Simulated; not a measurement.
# Pt4Sr2, r2SCAN: a self-consistent calculation at fixed positions

Program: an electronic-structure code (development build), plane waves with its own PAW datasets. The cell is a known structure type with other elements put in, at an estimated volume. It was generated, and needn't be a real material.

## Input

Lengths are in Å, energies in eV and positions fractional. Keys for the starting density, mixing and convergence are left out.

```yaml
crystal:
  lattice:
    - [0.0, 3.992816, 3.992816]
    - [3.992816, 0.0, 3.992816]
    - [3.992816, 3.992816, 0.0]
  atoms:
    - { symbol: Pt, position: [0.625, 0.625, 0.625] }
    - { symbol: Pt, position: [0.125, 0.625, 0.625] }
    - { symbol: Pt, position: [0.625, 0.625, 0.125] }
    - { symbol: Pt, position: [0.625, 0.125, 0.625] }
    - { symbol: Sr, position: [0.0, 0.0, 0.0] }
    - { symbol: Sr, position: [0.25, 0.25, 0.25] }
kpoints:
  mp_grid: { grid: [4, 4, 4], shift: [0.0, 0.0, 0.0] }
magnetization:
  spin_polarized: false
scf:
  occupations: { method: fermi_dirac, width: 0.062 }
  lower_state_search: "off"
hamiltonian:
  pseudopotentials: { kind: paw }
  xc: r2scan
basis:
  ecutwfc: 500
```

## Result

- Free energy: -57263.0704 eV per cell, -9543.8451 eV per atom (its zero depends on the PAW datasets)
- Energy extrapolated to zero smearing: -57263.0566 eV per cell
- Valence electrons: 92
- k-points at the start of the run: 8
- Spin: not polarised

Electrons near each atom are the smooth valence density's integral over a sphere (radii in Å: Pt 1.40, Sr 1.40). The spheres may overlap, only waves up to 11 Å⁻¹ are summed, and the values aren't ionic charges.

| Atom | Electrons |
|---|---|
| Pt 1 | 16.96 |
| Pt 2 | 16.96 |
| Pt 3 | 16.96 |
| Pt 4 | 16.96 |
| Sr 5 | 8.08 |
| Sr 6 | 8.08 |

Long-wave Fourier components of the smooth valence density, as its integral over the cell times exp(-iG·r), in electrons:

| h k l | d, Å | Re | Im |
|---|---|---|---|
| 0 1 0 | 4.611 | -13.6 | 13.6 |
| 1 0 0 | 4.611 | -13.6 | 13.6 |
| 0 0 1 | 4.611 | -13.6 | 13.6 |
| 1 1 1 | 4.611 | -13.6 | -13.6 |
| 1 -1 0 | 2.823 | 8.38 | 0.00 |
| 0 1 -1 | 2.823 | 8.38 | 0.00 |
| 1 0 -1 | 2.823 | 8.38 | 0.00 |
| 1 2 1 | 2.823 | 8.38 | 0.00 |
| 2 1 1 | 2.823 | 8.38 | 0.00 |
| 1 1 2 | 2.823 | 8.38 | 0.00 |
| 1 2 0 | 2.408 | 15.5 | 15.5 |
| 1 -1 1 | 2.408 | 15.5 | -15.5 |
| 1 -1 -1 | 2.408 | 15.5 | 15.5 |
| 2 1 0 | 2.408 | 15.5 | 15.5 |

This state isn't known to be the ground state.
